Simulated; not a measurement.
# Pr2Fe2Si4, a composed functional: a self-consistent calculation at fixed positions

Program: an electronic-structure code (development build), plane waves with its own PAW datasets. The cell is strained, with displaced atoms. It was generated, and needn't be a real material.

## Input

Lengths are in Å, energies in eV and positions fractional. Keys for the starting density, mixing and convergence are left out.

```yaml
crystal:
  lattice:
    - [4.109511, 0.006853, -0.000437]
    - [2.040526, -8.517653, -0.001025]
    - [0.000428, -0.00038, -4.013148]
  atoms:
    - { symbol: Pr, position: [0.095829, 0.792247, 0.733924] }
    - { symbol: Pr, position: [0.879671, 0.219883, 0.259226] }
    - { symbol: Fe, position: [0.771737, 0.510004, 0.737096] }
    - { symbol: Fe, position: [0.258595, 0.502017, 0.288793] }
    - { symbol: Si, position: [0.512123, 0.075131, 0.724363] }
    - { symbol: Si, position: [0.546109, 0.921155, 0.239213] }
    - { symbol: Si, position: [0.315681, 0.349879, 0.751877] }
    - { symbol: Si, position: [0.687745, 0.663093, 0.273577] }
kpoints:
  mp_grid: { grid: [5, 2, 5], shift: [0.5, 0.5, 0.0] }
magnetization:
  spin_polarized: false
scf:
  occupations: { method: fermi_dirac }
  lower_state_search: "off"
hamiltonian:
  pseudopotentials: { kind: paw }
  xc:
    exchange: { pbe: { weight: 1.0, kappa: 0.841, mu: 0.1856 } }
    correlation: lyp
basis:
  ecutwfc: 420
```

## Result

- Free energy: -25250.9246 eV per cell, -3156.3656 eV per atom (its zero depends on the PAW datasets)
- Energy extrapolated to zero smearing: -25250.5150 eV per cell
- Valence electrons: 74
- k-points at the start of the run: 25
- Spin: not polarised

Electrons near each atom are the smooth valence density's integral over a sphere (radii in Å: Pr 1.40, Fe 1.40, Si 1.40). The spheres may overlap, only waves up to 11 Å⁻¹ are summed, and the values aren't ionic charges.

| Atom | Electrons |
|---|---|
| Pr 1 | 10.52 |
| Pr 2 | 10.50 |
| Fe 3 | 15.87 |
| Fe 4 | 15.86 |
| Si 5 | 3.62 |
| Si 6 | 3.70 |
| Si 7 | 3.74 |
| Si 8 | 3.84 |

Long-wave Fourier components of the smooth valence density, as its integral over the cell times exp(-iG·r), in electrons:

| h k l | d, Å | Re | Im |
|---|---|---|---|
| 0 1 0 | 8.521 | -23.1 | 1.19 |
| 0 2 0 | 4.261 | 12.7 | -0.68 |
| 0 0 1 | 4.013 | -6.03 | 0.32 |
| 1 0 0 | 3.998 | 7.80 | 1.61 |
| 1 1 0 | 3.992 | 4.74 | 1.49 |
| 0 1 1 | 3.631 | -6.15 | -0.36 |
| 0 1 -1 | 3.630 | 13.8 | -0.53 |
| 1 -1 0 | 3.335 | -5.45 | -0.06 |
| 1 2 0 | 3.324 | -2.13 | -0.38 |
| 0 2 1 | 2.921 | -6.55 | 1.18 |
| 0 2 -1 | 2.921 | 0.76 | -0.41 |
| 0 3 0 | 2.840 | -26.2 | 2.99 |
| 1 0 1 | 2.833 | -13.9 | 4.29 |
| 1 0 -1 | 2.832 | 13.0 | -0.82 |

This state isn't known to be the ground state.
